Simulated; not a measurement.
# TlSc3BZn4Na4Sb4, PBE: a self-consistent calculation at fixed positions

Program: an electronic-structure code (development build), plane waves with its own PAW datasets. The cell is a stack of two films. It was generated, and needn't be a real material.

## Input

Lengths are in Å, energies in eV and positions fractional. Keys for the starting density, mixing and convergence are left out.

```yaml
crystal:
  lattice:
    - [4.63662, 0.000409, 0.021717]
    - [-0.000409, -4.623988, 0.019596]
    - [0.096526, -0.087098, 20.404389]
  atoms:
    - { symbol: Tl, position: [0.150118, 0.042748, 0.058295] }
    - { symbol: Sc, position: [0.171299, 0.579092, 0.171007] }
    - { symbol: Sc, position: [0.659809, 0.543876, 0.057728] }
    - { symbol: Sc, position: [0.680862, 0.055587, 0.164184] }
    - { symbol: B, position: [0.637581, 0.525294, 0.179712] }
    - { symbol: Zn, position: [0.963304, 0.507517, 0.43132] }
    - { symbol: Zn, position: [0.91871, 0.546949, 0.81062] }
    - { symbol: Zn, position: [0.47053, 0.037175, 0.442001] }
    - { symbol: Zn, position: [0.430429, 0.010339, 0.804882] }
    - { symbol: Na, position: [0.946225, 0.031067, 0.304181] }
    - { symbol: Na, position: [0.936552, 0.008619, 0.684907] }
    - { symbol: Na, position: [0.490713, 0.502594, 0.558307] }
    - { symbol: Na, position: [0.442459, 0.503569, 0.925662] }
    - { symbol: Sb, position: [0.954499, 0.051574, 0.510267] }
    - { symbol: Sb, position: [0.934332, 0.059687, 0.891228] }
    - { symbol: Sb, position: [0.440661, 0.553968, 0.348309] }
    - { symbol: Sb, position: [0.413413, 0.515023, 0.71988] }
kpoints:
  mp_grid: { grid: [4, 4, 1], shift: [0.5, 0.0, 0.5] }
magnetization:
  spin_polarized: false
scf:
  occupations: { method: fermi_dirac, width: 0.0679 }
  lower_state_search: "off"
hamiltonian:
  pseudopotentials: { kind: paw }
  xc: pbe
basis:
  ecutwfc: 420
```

## Result

- Free energy: -63168.3989 eV per cell, -3715.7882 eV per atom (its zero depends on the PAW datasets)
- Energy extrapolated to zero smearing: -63168.3258 eV per cell
- Valence electrons: 193
- k-points at the start of the run: 8
- Spin: not polarised

Electrons near each atom are the smooth valence density's integral over a sphere (radii in Å: Tl 1.40, Sc 1.40, B 1.15, Zn 1.40, Na 1.40, Sb 1.40). The spheres may overlap, only waves up to 11 Å⁻¹ are summed, and the values aren't ionic charges.

| Atom | Electrons |
|---|---|
| Tl 1 | 11.35 |
| Sc 2 | 9.59 |
| Sc 3 | 9.43 |
| Sc 4 | 9.62 |
| B 5 | 2.76 |
| Zn 6 | 11.11 |
| Zn 7 | 11.04 |
| Zn 8 | 11.10 |
| Zn 9 | 11.04 |
| Na 10 | 8.22 |
| Na 11 | 8.18 |
| Na 12 | 8.20 |
| Na 13 | 8.25 |
| Sb 14 | 13.18 |
| Sb 15 | 13.07 |
| Sb 16 | 13.05 |
| Sb 17 | 13.08 |

Long-wave Fourier components of the smooth valence density, as its integral over the cell times exp(-iG·r), in electrons:

| h k l | d, Å | Re | Im |
|---|---|---|---|
| 0 0 1 | 20.403 | -0.93 | 2.82 |
| 0 0 2 | 10.202 | 1.31 | 17.3 |
| 0 0 3 | 6.801 | -26.6 | -31.9 |
| 0 0 4 | 5.101 | -5.31 | 1.16 |
| 1 0 0 | 4.636 | 0.29 | 2.22 |
| 0 1 0 | 4.624 | -1.09 | -3.11 |
| 1 0 1 | 4.530 | 3.33 | -0.02 |
| 0 1 1 | 4.518 | 3.81 | 2.92 |
| 1 0 -1 | 4.512 | 0.53 | 0.55 |
| 0 1 -1 | 4.501 | -0.96 | 0.07 |
| 1 0 2 | 4.236 | 6.60 | 5.98 |
| 0 1 2 | 4.225 | 9.99 | -9.30 |
| 1 0 -2 | 4.206 | 6.10 | 1.29 |
| 0 1 -2 | 4.198 | 7.08 | -9.10 |

This state isn't known to be the ground state.
